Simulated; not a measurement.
# BeAl15N16, PBE: a self-consistent calculation at fixed positions

Program: an electronic-structure code (development build), plane waves with its own PAW datasets. The cell is a crystal's, with a point defect. It was generated, and needn't be a real material.

## Input

Lengths are in Å, energies in eV and positions fractional. Keys for the starting density, mixing and convergence are left out.

```yaml
crystal:
  lattice:
    - [-4.40745647, 4.40745647, 4.40745647]
    - [4.40745647, -4.40745647, 4.40745647]
    - [4.40745647, 4.40745647, -4.40745647]
  atoms:
    - { symbol: Be, position: [0.0, 0.0, 0.0] }
    - { symbol: Al, position: [0.0, 0.25, 0.75] }
    - { symbol: Al, position: [0.0, 0.5, 0.5] }
    - { symbol: Al, position: [0.0, 0.75, 0.25] }
    - { symbol: Al, position: [0.25, 0.0, 0.75] }
    - { symbol: Al, position: [0.25, 0.25, 0.5] }
    - { symbol: Al, position: [0.25, 0.5, 0.25] }
    - { symbol: Al, position: [0.25, 0.75, 0.0] }
    - { symbol: Al, position: [0.5, 0.0, 0.5] }
    - { symbol: Al, position: [0.5, 0.25, 0.25] }
    - { symbol: Al, position: [0.5, 0.5, 0.0] }
    - { symbol: Al, position: [0.5, 0.75, 0.75] }
    - { symbol: Al, position: [0.75, 0.0, 0.25] }
    - { symbol: Al, position: [0.75, 0.25, 0.0] }
    - { symbol: Al, position: [0.75, 0.5, 0.75] }
    - { symbol: Al, position: [0.75, 0.75, 0.5] }
    - { symbol: "N", position: [0.25, 0.25, 0.25], spin: 0.25 }
    - { symbol: "N", position: [0.25, 0.5, 0.0] }
    - { symbol: "N", position: [0.25, 0.75, 0.75] }
    - { symbol: "N", position: [0.25, 0.0, 0.5] }
    - { symbol: "N", position: [0.5, 0.25, 0.0] }
    - { symbol: "N", position: [0.5, 0.5, 0.75] }
    - { symbol: "N", position: [0.5, 0.75, 0.5] }
    - { symbol: "N", position: [0.5, 0.0, 0.25] }
    - { symbol: "N", position: [0.75, 0.25, 0.75] }
    - { symbol: "N", position: [0.75, 0.5, 0.5] }
    - { symbol: "N", position: [0.75, 0.75, 0.25] }
    - { symbol: "N", position: [0.75, 0.0, 0.0], spin: 0.25 }
    - { symbol: "N", position: [0.0, 0.25, 0.5] }
    - { symbol: "N", position: [0.0, 0.5, 0.25] }
    - { symbol: "N", position: [0.0, 0.75, 0.0], spin: 0.25 }
    - { symbol: "N", position: [0.0, 0.0, 0.75], spin: 0.25 }
kpoints:
  mp_grid: { grid: [3, 3, 3], shift: [0.5, 0.5, 0.5] }
magnetization:
  spin_polarized: true
scf:
  occupations: { method: fermi_dirac }
hamiltonian:
  pseudopotentials: { kind: paw }
  xc: pbe
basis:
  ecutwfc: 420
```

## Result

- Free energy: -14339.3593 eV per cell, -448.1050 eV per atom (its zero depends on the PAW datasets)
- Energy extrapolated to zero smearing: -14339.2381 eV per cell
- Valence electrons: 127
- k-points at the start of the run: 4
- Spin: collinear, with every site's spin moment under 0.01 μB

Electrons near each atom are the smooth valence density's integral over a sphere (radii in Å: Be 1.31, Al 1.40, N 1.02). The spheres may overlap, only waves up to 11 Å⁻¹ are summed, and the values aren't ionic charges.

| Atom | Electrons |
|---|---|
| Be 1 | 2.32 |
| Al 2 | 3.32 |
| Al 3 | 3.32 |
| Al 4 | 3.32 |
| Al 5 | 3.32 |
| Al 6 | 3.32 |
| Al 7 | 3.32 |
| Al 8 | 3.32 |
| Al 9 | 3.32 |
| Al 10 | 3.32 |
| Al 11 | 3.32 |
| Al 12 | 3.32 |
| Al 13 | 3.32 |
| Al 14 | 3.32 |
| Al 15 | 3.32 |
| Al 16 | 3.32 |
| N 17 | 5.04 |
| N 18 | 5.14 |
| N 19 | 5.14 |
| N 20 | 5.14 |
| N 21 | 5.14 |
| N 22 | 5.14 |
| N 23 | 5.14 |
| N 24 | 5.14 |
| N 25 | 5.14 |
| N 26 | 5.14 |
| N 27 | 5.14 |
| N 28 | 5.04 |
| N 29 | 5.14 |
| N 30 | 5.14 |
| N 31 | 5.04 |
| N 32 | 5.04 |

Long-wave Fourier components of the smooth valence density, as its integral over the cell times exp(-iG·r), in electrons:

| h k l | d, Å | Re | Im |
|---|---|---|---|
| 0 0 1 | 6.233 | -0.52 | 0.00 |
| 0 1 0 | 6.233 | -0.52 | 0.00 |
| 0 1 -1 | 6.233 | -0.52 | 0.00 |
| 1 0 0 | 6.233 | -0.52 | 0.00 |
| 1 0 -1 | 6.233 | -0.52 | 0.00 |
| 1 -1 0 | 6.233 | -0.52 | 0.00 |
| 1 1 -1 | 4.407 | -0.28 | 0.00 |
| 1 -1 1 | 4.407 | -0.28 | 0.00 |
| 1 -1 -1 | 4.407 | -0.28 | 0.00 |
| 1 0 1 | 3.599 | -0.11 | 0.00 |
| 1 1 0 | 3.599 | -0.11 | 0.00 |
| 1 1 -2 | 3.599 | -0.11 | 0.00 |
| 0 1 1 | 3.599 | -0.11 | 0.00 |
| 0 1 -2 | 3.599 | -0.11 | 0.00 |

This state isn't known to be the ground state.
